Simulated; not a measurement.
# NC2Zn, PBE: a self-consistent calculation at fixed positions

Program: an electronic-structure code (development build), plane waves with its own PAW datasets. The system is an isolated atom, molecule or cluster in a periodic box.

## Input

Lengths are in Å, energies in eV and positions fractional. Keys for the starting density, mixing and convergence are left out.

```yaml
crystal:
  lattice:
    - [14.186259, 0.0, 0.0]
    - [0.0, 14.186259, 0.0]
    - [0.0, 0.0, 14.186259]
  atoms:
    - { symbol: "N", position: [0.5, 0.5, 0.5] }
    - { symbol: C, position: [0.455615696, 0.455615696, 0.455615696] }
    - { symbol: Zn, position: [0.381365688, 0.381365688, 0.381365688] }
    - { symbol: C, position: [0.307115679, 0.455615696, 0.307115679] }
kpoints:
  mp_grid: { grid: [1, 1, 1], shift: [0.0, 0.0, 0.0] }
magnetization:
  spin_polarized: true
scf:
  occupations: { method: fermi_dirac, width: 0.0104 }
hamiltonian:
  pseudopotentials: { kind: paw }
  xc: pbe
basis:
  ecutwfc: 420
```

## Result

- Free energy: -4195.1435 eV per cell, -1048.7859 eV per atom (its zero depends on the PAW datasets)
- Energy extrapolated to zero smearing: -4195.1435 eV per cell
- Valence electrons: 25
- k-points at the start of the run: 1
- Spin: collinear
- Total spin moment of the cell: about 3.0 μB

Electrons near each atom are the smooth valence density's integral over a sphere (radii in Å: N 1.02, C 1.06, Zn 1.40). The spheres may overlap, only waves up to 11 Å⁻¹ are summed, and the values aren't ionic charges. The spin moments are the program's own, from other spheres that don't overlap.

| Atom | Electrons | Spin moment, μB |
|---|---|---|
| N 1 | 5.40 | 0.01 |
| C 2 | 5.00 | 0.01 |
| Zn 3 | 11.66 | 0.08 |
| C 4 | 3.25 | 1.25 |

Long-wave Fourier components of the smooth valence density, as its integral over the cell times exp(-iG·r), in electrons:

| h k l | d, Å | Re | Im |
|---|---|---|---|
| 0 0 1 | 14.186 | -18.7 | -12.5 |
| 0 1 0 | 14.186 | -21.2 | -9.84 |
| 1 0 0 | 14.186 | -18.7 | -12.5 |
| 0 1 1 | 10.031 | 9.50 | 17.0 |
| 0 1 -1 | 10.031 | 22.4 | -3.22 |
| 1 0 1 | 10.031 | 6.18 | 15.6 |
| 1 0 -1 | 10.031 | 23.9 | 0.00 |
| 1 1 0 | 10.031 | 9.50 | 17.0 |
| 1 -1 0 | 10.031 | 22.4 | 3.22 |
| 1 1 1 | 8.190 | 2.75 | -12.9 |
| 1 1 -1 | 8.190 | -20.3 | -9.47 |
| 1 -1 1 | 8.190 | -14.4 | -11.7 |
| 1 -1 -1 | 8.190 | -20.3 | 9.47 |
| 0 0 2 | 7.093 | 5.96 | 15.0 |

This state isn't known to be the ground state.
